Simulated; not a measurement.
# EuGa2As2, PBE: a self-consistent calculation at fixed positions

Program: an electronic-structure code (development build), plane waves with its own PAW datasets. The cell is a known structure type with other elements put in, then strained and with its atoms displaced. It was generated, and needn't be a real material.

## Input

Lengths are in Å, energies in eV and positions fractional. Keys for the starting density, mixing and convergence are left out.

```yaml
crystal:
  lattice:
    - [2.172732, 3.554615, 0.029736]
    - [-2.087912, 3.505644, -0.14303]
    - [0.332581, -2.490041, 8.508514]
  atoms:
    - { symbol: Eu, position: [0.578078, 0.495007, 0.513296] }
    - { symbol: Ga, position: [0.664158, 0.70721, 0.149355] }
    - { symbol: Ga, position: [0.301641, 0.255511, 0.857132] }
    - { symbol: As, position: [0.190352, 0.044201, 0.266963] }
    - { symbol: As, position: [0.925638, 0.918381, 0.719521] }
kpoints:
  mp_grid: { grid: [5, 5, 2], shift: [0.5, 0.0, 0.5] }
magnetization:
  spin_polarized: false
scf:
  occupations: { method: fermi_dirac }
  lower_state_search: "off"
hamiltonian:
  pseudopotentials: { kind: paw }
  xc: pbe
basis:
  ecutwfc: 420
```

## Result

- Free energy: -26039.3154 eV per cell, -5207.8631 eV per atom (its zero depends on the PAW datasets)
- Energy extrapolated to zero smearing: -26038.8658 eV per cell
- Valence electrons: 73
- k-points at the start of the run: 25
- Spin: not polarised

Electrons near each atom are the smooth valence density's integral over a sphere (radii in Å: Eu 1.40, Ga 1.40, As 1.40). The spheres may overlap, only waves up to 11 Å⁻¹ are summed, and the values aren't ionic charges.

| Atom | Electrons |
|---|---|
| Eu 1 | 14.75 |
| Ga 2 | 12.07 |
| Ga 3 | 11.80 |
| As 4 | 14.24 |
| As 5 | 14.15 |

Long-wave Fourier components of the smooth valence density, as the integral over the cell of the density times exp(-iG·r), in electrons:

| h k l | d, Å | Re | Im |
|---|---|---|---|
| 0 0 1 | 8.446 | -4.73 | 0.81 |
| 0 0 2 | 4.223 | -16.3 | -3.80 |
| 1 0 0 | 3.672 | -3.90 | -1.08 |
| 0 1 -1 | 3.545 | -0.80 | -0.72 |
| 0 1 0 | 3.521 | 6.47 | 1.72 |
| 1 1 -1 | 3.510 | 7.32 | -1.90 |
| 1 0 -1 | 3.484 | 3.94 | -12.2 |
| 1 1 0 | 3.369 | 0.92 | -9.96 |
| 1 0 1 | 3.262 | 0.58 | 0.76 |
| 1 1 -2 | 3.127 | 11.2 | 4.82 |
| 0 1 -2 | 3.064 | -46.5 | -5.24 |
| 0 1 1 | 3.017 | 11.7 | -1.02 |
| 1 0 -2 | 2.904 | -37.6 | 8.42 |
| 1 1 1 | 2.851 | -42.7 | 5.27 |

This state isn't known to be the ground state. Spin polarisation was switched off, and a magnetic state may lie much lower.
